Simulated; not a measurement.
# O6La2Mo, r2SCAN: a self-consistent calculation at fixed positions

Program: an electronic-structure code (development build), plane waves with its own PAW datasets. The cell matches entry 1539106 of the Crystallography Open Database, at 0.989 times its volume per atom.

## Input

Lengths are in Å, energies in eV and positions fractional. Keys for the starting density, mixing and convergence are left out.

```yaml
crystal:
  lattice:
    - [0.0, 4.073753, 0.0]
    - [4.073753, 0.0, 0.0]
    - [2.036877, 2.036877, -7.965189]
  atoms:
    - { symbol: O, position: [0.31, 0.31, 0.88] }
    - { symbol: O, position: [0.69, 0.19, 0.12] }
    - { symbol: O, position: [0.81, 0.81, 0.88] }
    - { symbol: O, position: [0.19, 0.69, 0.12] }
    - { symbol: O, position: [0.75, 0.25, 0.5] }
    - { symbol: O, position: [0.25, 0.75, 0.5] }
    - { symbol: La, position: [0.174, 0.174, 0.652] }
    - { symbol: La, position: [0.826, 0.826, 0.348] }
    - { symbol: Mo, position: [0.5, 0.5, 0.0] }
kpoints:
  mp_grid: { grid: [5, 5, 3], shift: [0.0, 0.0, 0.5] }
magnetization:
  spin_polarized: false
scf:
  occupations: { method: fermi_dirac, width: 0.0327 }
  lower_state_search: "off"
hamiltonian:
  pseudopotentials: { kind: paw }
  xc: r2scan
basis:
  ecutwfc: 500
```

## Result

- Free energy: -20919.6729 eV per cell, -2324.4081 eV per atom (its zero depends on the PAW datasets)
- Energy extrapolated to zero smearing: -20919.6729 eV per cell
- Valence electrons: 72
- k-points at the start of the run: 24
- Spin: not polarised

Electrons near each atom are the smooth valence density's integral over a sphere (radii in Å: O 0.95, La 1.40, Mo 1.40). The spheres may overlap, only waves up to 11 Å⁻¹ are summed, and the values aren't ionic charges.

| Atom | Electrons |
|---|---|
| O 1 | 5.85 |
| O 2 | 5.85 |
| O 3 | 5.85 |
| O 4 | 5.85 |
| O 5 | 5.76 |
| O 6 | 5.76 |
| La 7 | 8.36 |
| La 8 | 8.36 |
| Mo 9 | 14.91 |

Long-wave Fourier components of the smooth valence density, as its integral over the cell times exp(-iG·r), in electrons:

| h k l | d, Å | Re | Im |
|---|---|---|---|
| 0 0 1 | 7.965 | 7.01 | 0.00 |
| 0 0 2 | 3.983 | 17.5 | 0.00 |
| 0 1 1 | 3.947 | -3.93 | 0.00 |
| 1 0 1 | 3.947 | -3.93 | 0.00 |
| 0 1 0 | 3.947 | -3.93 | 0.00 |
| 1 0 0 | 3.947 | -3.93 | 0.00 |
| 0 1 2 | 3.232 | -17.1 | 0.00 |
| 1 0 2 | 3.232 | -17.1 | 0.00 |
| 0 1 -1 | 3.232 | -17.1 | 0.00 |
| 1 0 -1 | 3.232 | -17.1 | 0.00 |
| 1 1 1 | 2.881 | 5.78 | 0.00 |
| 1 -1 0 | 2.881 | 5.78 | 0.00 |
| 1 1 2 | 2.709 | 11.4 | -11.7 |
| 1 1 0 | 2.709 | 11.4 | 11.7 |

This state isn't known to be the ground state.
